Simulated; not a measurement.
# TaAl3, PBE: a self-consistent calculation at fixed positions

Program: an electronic-structure code (development build), plane waves with its own PAW datasets. The cell is strained, with displaced atoms. It was generated, and needn't be a real material.

## Input

Lengths are in Å, energies in eV and positions fractional. Keys for the starting density, mixing and convergence are left out.

```yaml
crystal:
  lattice:
    - [0.05018, 3.894573, -0.088339]
    - [3.92996, 0.05018, -0.004747]
    - [1.995347, 2.070579, -4.383111]
  atoms:
    - { symbol: Ta, position: [0.564851, 0.530477, 0.966358] }
    - { symbol: Al, position: [0.988277, 0.978178, 0.000893] }
    - { symbol: Al, position: [0.713821, 0.293572, 0.5009] }
    - { symbol: Al, position: [0.275583, 0.730253, 0.487866] }
kpoints:
  mp_grid: { grid: [5, 5, 4], shift: [0.5, 0.5, 0.5] }
magnetization:
  spin_polarized: false
scf:
  occupations: { method: fermi_dirac }
  lower_state_search: "off"
hamiltonian:
  pseudopotentials: { kind: paw }
  xc: pbe
basis:
  ecutwfc: 420
```

## Result

- Free energy: -11545.1658 eV per cell, -2886.2915 eV per atom (its zero depends on the PAW datasets)
- Energy extrapolated to zero smearing: -11545.1564 eV per cell
- Valence electrons: 22
- k-points at the start of the run: 50
- Spin: not polarised

Electrons near each atom are the smooth valence density's integral over a sphere (radii in Å: Ta 1.40, Al 1.40). The spheres may overlap, only waves up to 11 Å⁻¹ are summed, and the values aren't ionic charges.

| Atom | Electrons |
|---|---|
| Ta 1 | 11.26 |
| Al 2 | 2.35 |
| Al 3 | 2.31 |
| Al 4 | 2.33 |

Long-wave Fourier components of the smooth valence density, as its integral over the cell times exp(-iG·r), in electrons:

| h k l | d, Å | Re | Im |
|---|---|---|---|
| 0 0 1 | 4.333 | 7.55 | 1.85 |
| 1 0 1 | 3.611 | -6.58 | 1.71 |
| 0 1 1 | 3.580 | -6.53 | -0.04 |
| 0 1 0 | 3.576 | -7.28 | 1.71 |
| 1 0 0 | 3.491 | -6.58 | 3.18 |
| 1 1 1 | 2.801 | 5.17 | -2.22 |
| 1 -1 0 | 2.730 | 5.43 | -1.35 |
| 1 1 2 | 2.389 | 4.83 | -0.80 |
| 1 0 2 | 2.371 | -4.56 | -0.08 |
| 1 -1 1 | 2.342 | 4.64 | -0.01 |
| 0 1 2 | 2.329 | -4.32 | -0.99 |
| 0 1 -1 | 2.326 | -3.99 | 1.75 |
| 1 1 0 | 2.317 | 3.75 | -2.50 |
| 1 -1 -1 | 2.278 | 3.86 | -1.78 |

This state isn't known to be the ground state.
